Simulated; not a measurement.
# Pt4In2Sr4, a composed functional: a self-consistent calculation at fixed positions

Program: an electronic-structure code (development build), plane waves with its own PAW datasets. The cell is strained, with displaced atoms. It was generated, and needn't be a real material.

## Input

Lengths are in Å, energies in eV and positions fractional. Keys for the starting density, mixing and convergence are left out.

```yaml
crystal:
  lattice:
    - [5.082599, 2.95759, 0.049895]
    - [5.123998, -3.028555, 0.0703]
    - [1.78581, 0.014466, -8.221807]
  atoms:
    - { symbol: Pt, position: [0.280011, 0.01565, 0.015434] }
    - { symbol: Pt, position: [0.002092, 0.722415, 0.506255] }
    - { symbol: Pt, position: [0.695424, 0.010751, 0.99449] }
    - { symbol: Pt, position: [0.014537, 0.249247, 0.482459] }
    - { symbol: In, position: [0.120838, 0.893972, 0.739608] }
    - { symbol: In, position: [0.853946, 0.116509, 0.277059] }
    - { symbol: Sr, position: [0.459097, 0.23025, 0.659515] }
    - { symbol: Sr, position: [0.783158, 0.523357, 0.85082] }
    - { symbol: Sr, position: [0.497339, 0.768707, 0.357385] }
    - { symbol: Sr, position: [0.193072, 0.530073, 0.15562] }
kpoints:
  mp_grid: { grid: [4, 4, 3], shift: [0.0, 0.0, 0.5] }
magnetization:
  spin_polarized: false
scf:
  occupations: { method: gaussian, width: 0.0271 }
  lower_state_search: "off"
hamiltonian:
  pseudopotentials: { kind: paw }
  xc: { exchange: r2scan, correlation: pbe }
basis:
  ecutwfc: 500
```

## Result

- Free energy: -75588.5543 eV per cell, -7558.8554 eV per atom (its zero depends on the PAW datasets)
- Energy extrapolated to zero smearing: -75588.5531 eV per cell
- Valence electrons: 138
- k-points at the start of the run: 26
- Spin: not polarised

Electrons near each atom are the smooth valence density's integral over a sphere (radii in Å: Pt 1.40, In 1.40, Sr 1.40). The spheres may overlap, only waves up to 11 Å⁻¹ are summed, and the values aren't ionic charges.

| Atom | Electrons |
|---|---|
| Pt 1 | 17.09 |
| Pt 2 | 17.06 |
| Pt 3 | 17.09 |
| Pt 4 | 17.08 |
| In 5 | 11.58 |
| In 6 | 11.66 |
| Sr 7 | 8.08 |
| Sr 8 | 8.05 |
| Sr 9 | 8.09 |
| Sr 10 | 8.07 |

Long-wave Fourier components of the smooth valence density, as its integral over the cell times exp(-iG·r), in electrons:

| h k l | d, Å | Re | Im |
|---|---|---|---|
| 0 0 1 | 8.242 | -2.90 | -1.76 |
| 0 1 0 | 5.170 | 31.3 | -0.82 |
| 1 0 0 | 5.102 | 26.1 | -2.78 |
| 1 1 0 | 4.999 | 1.56 | 0.75 |
| 1 1 1 | 4.715 | -8.22 | -1.28 |
| 0 1 1 | 4.587 | 16.9 | -1.06 |
| 1 0 1 | 4.564 | -24.3 | 0.74 |
| 0 1 -1 | 4.198 | 24.2 | -0.51 |
| 1 0 -1 | 4.143 | -30.5 | 2.06 |
| 0 0 2 | 4.121 | 27.5 | 2.81 |
| 1 1 -1 | 3.938 | -5.35 | 2.37 |
| 1 1 2 | 3.549 | -4.68 | 0.65 |
| 1 0 2 | 3.390 | -7.50 | 0.34 |
| 0 1 2 | 3.389 | 8.77 | -1.53 |

This state isn't known to be the ground state.
